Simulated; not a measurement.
# Co3F9Rb3, r2SCAN +U: a self-consistent calculation at fixed positions

Program: an electronic-structure code (development build), plane waves with its own PAW datasets. The cell is a slab in vacuum. It was generated, and needn't be a real material.

## Input

Lengths are in Å, energies in eV and positions fractional. Keys for the starting density, mixing and convergence are left out.

```yaml
crystal:
  lattice:
    - [4.270824, 0.0, 0.0]
    - [-0.02662, -4.232406, 0.0]
    - [0.0, 0.0, 27.92540547]
  atoms:
    - { symbol: Co, position: [0.544384, 0.540894, 0.30438233] }
    - { symbol: Co, position: [0.485313, 0.514955, 0.45138643] }
    - { symbol: Co, position: [0.439644, 0.523716, 0.61271174] }
    - { symbol: F, position: [0.468059, 0.5001, 0.37987212] }
    - { symbol: F, position: [0.490774, 0.487643, 0.53695929] }
    - { symbol: F, position: [0.49759, 0.524315, 0.687605] }
    - { symbol: F, position: [0.489814, 0.026435, 0.30814262] }
    - { symbol: F, position: [0.46907, 0.949855, 0.46219973] }
    - { symbol: F, position: [0.561301, 0.979842, 0.61432725] }
    - { symbol: F, position: [0.963035, 0.526435, 0.31602949] }
    - { symbol: F, position: [0.02683, 0.469965, 0.46510321] }
    - { symbol: F, position: [0.000115, 0.488666, 0.60441031] }
    - { symbol: Rb, position: [0.020264, 0.993993, 0.37219569] }
    - { symbol: Rb, position: [0.91466, 0.030255, 0.54258984] }
    - { symbol: Rb, position: [0.962925, 0.0336, 0.69561767] }
kpoints:
  mp_grid: { grid: [4, 4, 1], shift: [0.5, 0.0, 0.0] }
magnetization:
  spin_polarized: false
scf:
  occupations: { method: fermi_dirac, width: 0.0283 }
  lower_state_search: "off"
hamiltonian:
  pseudopotentials: { kind: paw }
  xc: r2scan
  hubbard:
    projectors: all-electron-ortho-atomic
    sites: [{ species: Co, l: d, u_eff: 4.43 }]
efield:
  axis: 3
  dipole_correction: true
basis:
  ecutwfc: 500
```

## Result

- Free energy: -32514.4528 eV per cell, -2167.6302 eV per atom (its zero depends on the PAW datasets)
- Energy extrapolated to zero smearing: -32514.4439 eV per cell
- Valence electrons: 141
- k-points at the start of the run: 8
- Spin: not polarised

Electrons near each atom are the smooth valence density's integral over a sphere (radii in Å: Co 1.39, F 0.96, Rb 1.40). The spheres may overlap, only waves up to 11 Å⁻¹ are summed, and the values aren't ionic charges.

| Atom | Electrons |
|---|---|
| Co 1 | 16.34 |
| Co 2 | 16.28 |
| Co 3 | 16.30 |
| F 4 | 6.70 |
| F 5 | 6.69 |
| F 6 | 6.70 |
| F 7 | 6.70 |
| F 8 | 6.72 |
| F 9 | 6.71 |
| F 10 | 6.76 |
| F 11 | 6.69 |
| F 12 | 6.73 |
| Rb 13 | 7.51 |
| Rb 14 | 7.52 |
| Rb 15 | 7.45 |

Eigenvalues of the Hubbard occupation matrices (for one spin):

- Co 1 3d: 0.10 0.64 1.00 1.00 1.00
- Co 2 3d: 0.12 0.52 1.00 1.00 1.00
- Co 3 3d: 0.12 0.56 1.00 1.00 1.00

Long-wave Fourier components of the smooth valence density, as its integral over the cell times exp(-iG·r), in electrons:

| h k l | d, Å | Re | Im |
|---|---|---|---|
| 0 0 1 | 27.925 | -96.8 | -9.66 |
| 0 0 2 | 13.963 | 10.8 | 3.49 |
| 0 0 3 | 9.309 | 33.9 | 10.9 |
| 0 0 4 | 6.981 | -15.5 | -11.0 |
| 0 0 5 | 5.585 | -14.5 | -11.3 |
| 0 0 6 | 4.654 | 8.78 | 36.7 |
| 1 0 0 | 4.271 | -42.7 | 0.40 |
| 0 1 0 | 4.232 | -43.4 | 6.56 |
| 1 0 1 | 4.222 | 31.5 | 10.6 |
| 1 0 -1 | 4.222 | 26.9 | -5.75 |
| 0 1 1 | 4.185 | 34.0 | 4.03 |
| 0 1 -1 | 4.185 | 27.7 | -11.4 |
| 1 0 2 | 4.084 | -3.35 | -9.03 |
| 1 0 -2 | 4.084 | -2.85 | -3.15 |

This state isn't known to be the ground state.
